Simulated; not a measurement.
# Al4Cu2Mg2, r2SCAN with spin-orbit coupling: a self-consistent calculation at fixed positions

Program: an electronic-structure code (development build), plane waves with its own PAW datasets. The cell matches entry 7222567 of the Crystallography Open Database, at 0.985 times its volume per atom.

## Input

Lengths are in Å, energies in eV and positions fractional. Keys for the starting density, mixing and convergence are left out.

```yaml
crystal:
  lattice:
    - [3.992068, 0.0, 0.0]
    - [1.996034, -4.6096, 0.0]
    - [0.0, 0.0, -7.088784]
  atoms:
    - { symbol: Al, position: [0.35577, 0.28846, 0.9444] }
    - { symbol: Al, position: [0.64423, 0.71154, 0.4444] }
    - { symbol: Al, position: [0.64423, 0.71154, 0.0556] }
    - { symbol: Al, position: [0.35577, 0.28846, 0.5556] }
    - { symbol: Cu, position: [0.78008, 0.43984, 0.75], spin: 1, spin_axis: [0.0, 0.0, -1.0] }
    - { symbol: Cu, position: [0.21992, 0.56016, 0.25], spin: 1, spin_axis: [0.0, 0.0, -1.0] }
    - { symbol: Mg, position: [0.0651, 0.8698, 0.75] }
    - { symbol: Mg, position: [0.9349, 0.1302, 0.25] }
kpoints:
  mp_grid: { grid: [5, 4, 3], shift: [0.5, 0.5, 0.5] }
magnetization:
  noncollinear: true
  spin_orbit: true
scf:
  occupations: { method: fermi_dirac }
hamiltonian:
  pseudopotentials: { kind: paw_fr }
  xc: r2scan
basis:
  ecutwfc: 500
```

## Result

- Free energy: -19274.3296 eV per cell, -2409.2912 eV per atom (its zero depends on the PAW datasets)
- Energy extrapolated to zero smearing: -19274.2897 eV per cell
- Valence electrons: 70
- k-points at the start of the run: 20
- Spin: spinor wavefunctions, with every site's spin moment under 0.01 μB

Electrons near each atom are the smooth valence density's integral over a sphere (radii in Å: Al 1.40, Cu 1.40, Mg 1.40). The spheres may overlap, only waves up to 11 Å⁻¹ are summed, and the values aren't ionic charges.

| Atom | Electrons |
|---|---|
| Al 1 | 2.20 |
| Al 2 | 2.20 |
| Al 3 | 2.20 |
| Al 4 | 2.20 |
| Cu 5 | 18.89 |
| Cu 6 | 18.89 |
| Mg 7 | 8.95 |
| Mg 8 | 8.95 |

Long-wave Fourier components of the smooth valence density, as its integral over the cell times exp(-iG·r), in electrons:

| h k l | d, Å | Re | Im |
|---|---|---|---|
| 0 1 0 | 4.610 | -21.4 | 0.00 |
| 0 1 1 | 3.864 | 1.91 | 0.00 |
| 0 1 -1 | 3.864 | -1.91 | 0.00 |
| 1 0 0 | 3.663 | 17.6 | 0.00 |
| 1 1 0 | 3.663 | 17.6 | 0.00 |
| 0 0 2 | 3.544 | -43.7 | 0.00 |
| 1 0 1 | 3.255 | -23.1 | 0.00 |
| 1 0 -1 | 3.255 | 23.1 | 0.00 |
| 1 1 1 | 3.255 | 23.1 | 0.00 |
| 1 1 -1 | 3.255 | -23.1 | 0.00 |
| 0 1 2 | 2.810 | 16.6 | 0.00 |
| 0 1 -2 | 2.810 | 16.6 | 0.00 |
| 1 0 2 | 2.547 | -17.3 | 0.00 |
| 1 0 -2 | 2.547 | -17.3 | 0.00 |

This state isn't known to be the ground state.
